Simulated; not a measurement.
# S4GeHCu2, r2SCAN with spin-orbit coupling: a self-consistent calculation at fixed positions

Program: an electronic-structure code (development build), plane waves with its own PAW datasets. The cell is a known structure type with other elements put in, then strained and with its atoms displaced. It was generated, and needn't be a real material.

## Input

Lengths are in Å, energies in eV and positions fractional. Keys for the starting density, mixing and convergence are left out.

```yaml
crystal:
  lattice:
    - [-0.029641, 4.982864, -0.007063]
    - [5.303066, -0.029641, -0.059239]
    - [2.693618, 2.483396, -4.923038]
  atoms:
    - { symbol: S, position: [0.412849, 0.407613, 0.735364] }
    - { symbol: S, position: [0.594798, 0.130993, 0.260411] }
    - { symbol: S, position: [0.89053, 0.892999, 0.711362] }
    - { symbol: S, position: [0.165635, 0.603813, 0.257626] }
    - { symbol: Ge, position: [0.49227, 0.510257, 0.990061] }
    - { symbol: H, position: [0.999574, 0.95961, 0.015825] }
    - { symbol: Cu, position: [0.727573, 0.23367, 0.530061], spin: 1, spin_axis: [0.43894, 0.40468, -0.80223] }
    - { symbol: Cu, position: [0.242979, 0.749793, 0.516985], spin: 1, spin_axis: [0.43894, 0.40468, -0.80223] }
kpoints:
  mp_grid: { grid: [4, 4, 4], shift: [0.0, 0.0, 0.5] }
magnetization:
  noncollinear: true
  spin_orbit: true
scf:
  occupations: { method: gaussian, width: 0.0682 }
hamiltonian:
  pseudopotentials: { kind: paw_fr }
  xc: r2scan
basis:
  ecutwfc: 500
```

## Result

- Free energy: -21196.5786 eV per cell, -2649.5723 eV per atom (its zero depends on the PAW datasets)
- Energy extrapolated to zero smearing: -21196.5725 eV per cell
- Valence electrons: 77
- k-points at the start of the run: 64
- Spin: spinor wavefunctions, with every site's spin moment under 0.01 μB

Electrons near each atom are the smooth valence density's integral over a sphere (radii in Å: S 1.32, Ge 1.40, H 0.66, Cu 1.40). The spheres may overlap, only waves up to 11 Å⁻¹ are summed, and the values aren't ionic charges.

| Atom | Electrons |
|---|---|
| S 1 | 5.81 |
| S 2 | 5.56 |
| S 3 | 5.75 |
| S 4 | 5.61 |
| Ge 5 | 13.87 |
| H 6 | 0.40 |
| Cu 7 | 19.28 |
| Cu 8 | 19.44 |

Long-wave Fourier components of the smooth valence density, as its integral over the cell times exp(-iG·r), in electrons:

| h k l | d, Å | Re | Im |
|---|---|---|---|
| 0 0 1 | 4.889 | -22.9 | 5.51 |
| 0 1 1 | 4.706 | -12.4 | -0.02 |
| 0 1 0 | 4.617 | -9.75 | 0.77 |
| 1 0 1 | 4.445 | -12.3 | -0.85 |
| 1 0 0 | 4.434 | -13.9 | -1.44 |
| 1 -1 0 | 3.652 | -19.9 | 0.23 |
| 1 1 1 | 3.610 | -19.9 | 1.49 |
| 1 -1 -1 | 2.945 | 37.3 | -4.01 |
| 1 1 2 | 2.929 | 37.9 | -13.1 |
| 1 -1 1 | 2.907 | 38.1 | 7.97 |
| 1 1 0 | 2.880 | 39.5 | 13.5 |
| 0 1 2 | 2.805 | -8.32 | -0.50 |
| 0 1 -1 | 2.749 | -10.9 | 0.55 |
| 1 0 2 | 2.731 | -5.97 | -1.87 |

This state isn't known to be the ground state.
